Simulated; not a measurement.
# F16O4Se4B4, r2SCAN: a self-consistent calculation at fixed positions

Program: an electronic-structure code (development build), plane waves with its own PAW datasets. The cell is a stack of two films. It was generated, and needn't be a real material.

## Input

Lengths are in Å, energies in eV and positions fractional. Keys for the starting density, mixing and convergence are left out.

```yaml
crystal:
  lattice:
    - [8.766916, -0.042776, -0.064201]
    - [-0.325405, -5.823466, -0.045782]
    - [-0.066697, 0.075198, 9.209616]
  atoms:
    - { symbol: F, position: [0.787766, 0.90551, 0.424653] }
    - { symbol: F, position: [0.176833, 0.403319, 0.14441] }
    - { symbol: F, position: [0.862722, 0.399362, 0.315247] }
    - { symbol: F, position: [0.094161, 0.904666, 0.257628] }
    - { symbol: O, position: [0.635374, 0.740103, 0.196024] }
    - { symbol: O, position: [0.333744, 0.241868, 0.370915] }
    - { symbol: O, position: [0.639029, 0.234262, 0.196799] }
    - { symbol: O, position: [0.332455, 0.73135, 0.373744] }
    - { symbol: Se, position: [0.614759, 0.875958, 0.37151] }
    - { symbol: Se, position: [0.347097, 0.374737, 0.194591] }
    - { symbol: Se, position: [0.77606, 0.367799, 0.130776] }
    - { symbol: Se, position: [0.192121, 0.871842, 0.439792] }
    - { symbol: F, position: [0.613569, 0.654261, 0.500396] }
    - { symbol: F, position: [0.356456, 0.150363, 0.062969] }
    - { symbol: F, position: [0.881299, 0.153724, 0.081428] }
    - { symbol: F, position: [0.081779, 0.656606, 0.480221] }
    - { symbol: B, position: [0.244974, 0.941851, 0.779499] }
    - { symbol: B, position: [0.746119, 0.185125, 0.782598] }
    - { symbol: B, position: [0.165036, 0.671596, 0.833306] }
    - { symbol: B, position: [0.66085, 0.429322, 0.824401] }
    - { symbol: F, position: [0.399515, 0.041079, 0.79227] }
    - { symbol: F, position: [0.774791, 0.124175, 0.664516] }
    - { symbol: F, position: [0.001657, 0.55748, 0.816668] }
    - { symbol: F, position: [0.627427, 0.491418, 0.94099] }
    - { symbol: F, position: [0.14418, 0.091716, 0.710301] }
    - { symbol: F, position: [0.796821, 0.044566, 0.869894] }
    - { symbol: F, position: [0.250866, 0.521062, 0.894565] }
    - { symbol: F, position: [0.600286, 0.588756, 0.740937] }
kpoints:
  mp_grid: { grid: [2, 3, 2], shift: [0.5, 0.0, 0.0] }
magnetization:
  spin_polarized: false
scf:
  occupations: { method: gaussian, width: 0.0218 }
  lower_state_search: "off"
hamiltonian:
  pseudopotentials: { kind: paw }
  xc: r2scan
basis:
  ecutwfc: 500
```

## Result

- Free energy: -37756.0489 eV per cell, -1348.4303 eV per atom (its zero depends on the PAW datasets)
- Energy extrapolated to zero smearing: -37756.0489 eV per cell
- Valence electrons: 212
- k-points at the start of the run: 6
- Spin: not polarised

Electrons near each atom are the smooth valence density's integral over a sphere (radii in Å: F 0.96, O 0.95, Se 1.40, B 1.15). The spheres may overlap, only waves up to 11 Å⁻¹ are summed, and the values aren't ionic charges.

| Atom | Electrons |
|---|---|
| F 1 | 6.90 |
| F 2 | 6.91 |
| F 3 | 6.70 |
| F 4 | 6.66 |
| O 5 | 5.58 |
| O 6 | 5.56 |
| O 7 | 5.94 |
| O 8 | 5.78 |
| Se 9 | 16.67 |
| Se 10 | 16.68 |
| Se 11 | 17.20 |
| Se 12 | 16.91 |
| F 13 | 6.74 |
| F 14 | 6.74 |
| F 15 | 6.84 |
| F 16 | 6.88 |
| B 17 | 3.91 |
| B 18 | 6.79 |
| B 19 | 4.16 |
| B 20 | 6.19 |
| F 21 | 6.75 |
| F 22 | 7.01 |
| F 23 | 6.71 |
| F 24 | 7.03 |
| F 25 | 6.77 |
| F 26 | 6.96 |
| F 27 | 6.85 |
| F 28 | 6.88 |

Long-wave Fourier components of the smooth valence density, as its integral over the cell times exp(-iG·r), in electrons:

| h k l | d, Å | Re | Im |
|---|---|---|---|
| 0 0 1 | 9.208 | -0.70 | -36.0 |
| 1 0 0 | 8.755 | -11.0 | 5.59 |
| 1 0 -1 | 6.394 | 0.04 | -0.78 |
| 1 0 1 | 6.296 | -3.59 | 16.8 |
| 0 1 0 | 5.824 | -1.51 | -6.15 |
| 1 -1 0 | 4.968 | -3.48 | -0.86 |
| 0 1 -1 | 4.959 | -21.6 | -52.2 |
| 0 1 1 | 4.886 | -33.7 | -39.9 |
| 1 1 0 | 4.739 | 12.0 | -3.00 |
| 0 0 2 | 4.604 | -23.5 | 20.4 |
| 1 -1 1 | 4.382 | 3.10 | -3.83 |
| 2 0 0 | 4.377 | -49.9 | -17.5 |
| 1 -1 -1 | 4.363 | -2.82 | 2.66 |
| 1 1 -1 | 4.251 | -1.39 | 0.03 |

This state isn't known to be the ground state.
